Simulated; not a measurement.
# Eu4Ga4Sn4, PBE: a self-consistent calculation at fixed positions

Program: an electronic-structure code (development build), plane waves with its own PAW datasets. The cell matches entry 4339610 of the Crystallography Open Database, at 1.016 times its volume per atom.

## Input

Lengths are in Å, energies in eV and positions fractional. Keys for the starting density, mixing and convergence are left out.

```yaml
crystal:
  lattice:
    - [4.54787, 0.0, 0.0]
    - [-2.273935, 3.938572, 0.0]
    - [0.0, 0.0, 18.161124]
  atoms:
    - { symbol: Eu, position: [0.0, 0.0, 0.0] }
    - { symbol: Eu, position: [0.0, 0.0, 0.5] }
    - { symbol: Eu, position: [0.0, 0.0, 0.25] }
    - { symbol: Eu, position: [0.0, 0.0, 0.75] }
    - { symbol: Ga, position: [0.6667, 0.3333, 0.16205] }
    - { symbol: Ga, position: [0.3334, 0.6667, 0.66205] }
    - { symbol: Ga, position: [0.6667, 0.3333, 0.33795] }
    - { symbol: Ga, position: [0.3333, 0.6666, 0.83795] }
    - { symbol: Sn, position: [0.3333, 0.6667, 0.11684] }
    - { symbol: Sn, position: [0.6666, 0.3333, 0.61684] }
    - { symbol: Sn, position: [0.3333, 0.6667, 0.38316] }
    - { symbol: Sn, position: [0.6667, 0.3334, 0.88316] }
kpoints:
  mp_grid: { grid: [5, 5, 1], shift: [0.0, 0.0, 0.5] }
magnetization:
  spin_polarized: false
scf:
  occupations: { method: fermi_dirac }
  lower_state_search: "off"
hamiltonian:
  pseudopotentials: { kind: paw }
  xc: pbe
basis:
  ecutwfc: 420
```

## Result

- Free energy: -74275.1709 eV per cell, -6189.5976 eV per atom (its zero depends on the PAW datasets)
- Energy extrapolated to zero smearing: -74273.3892 eV per cell
- Valence electrons: 176
- k-points at the start of the run: 9
- Spin: not polarised

Electrons near each atom are the smooth valence density's integral over a sphere (radii in Å: Eu 1.40, Ga 1.40, Sn 1.40). The spheres may overlap, only waves up to 11 Å⁻¹ are summed, and the values aren't ionic charges.

| Atom | Electrons |
|---|---|
| Eu 1 | 14.66 |
| Eu 2 | 14.66 |
| Eu 3 | 14.79 |
| Eu 4 | 14.79 |
| Ga 5 | 12.01 |
| Ga 6 | 12.01 |
| Ga 7 | 12.01 |
| Ga 8 | 12.01 |
| Sn 9 | 12.31 |
| Sn 10 | 12.31 |
| Sn 11 | 12.31 |
| Sn 12 | 12.31 |

Long-wave Fourier components of the smooth valence density, as its integral over the cell times exp(-iG·r), in electrons:

| h k l | d, Å | Re | Im |
|---|---|---|---|
| 0 0 2 | 9.081 | -17.0 | 0.00 |
| 0 0 4 | 4.540 | -16.9 | 0.00 |
| 1 0 0 | 3.939 | 6.38 | 0.00 |
| 0 1 0 | 3.939 | 6.38 | 0.00 |
| 1 -1 0 | 3.939 | 6.37 | 0.00 |
| 1 0 1 | 3.849 | 7.38 | -0.01 |
| 1 0 -1 | 3.849 | -7.36 | 0.01 |
| 0 1 1 | 3.849 | -7.38 | -0.01 |
| 0 1 -1 | 3.849 | 7.36 | 0.01 |
| 1 -1 1 | 3.849 | -7.37 | 0.02 |
| 1 -1 -1 | 3.849 | 7.37 | -0.02 |
| 1 0 2 | 3.613 | 6.95 | 0.01 |
| 1 0 -2 | 3.613 | 6.95 | -0.01 |
| 0 1 2 | 3.613 | 6.95 | -0.01 |

This state isn't known to be the ground state.
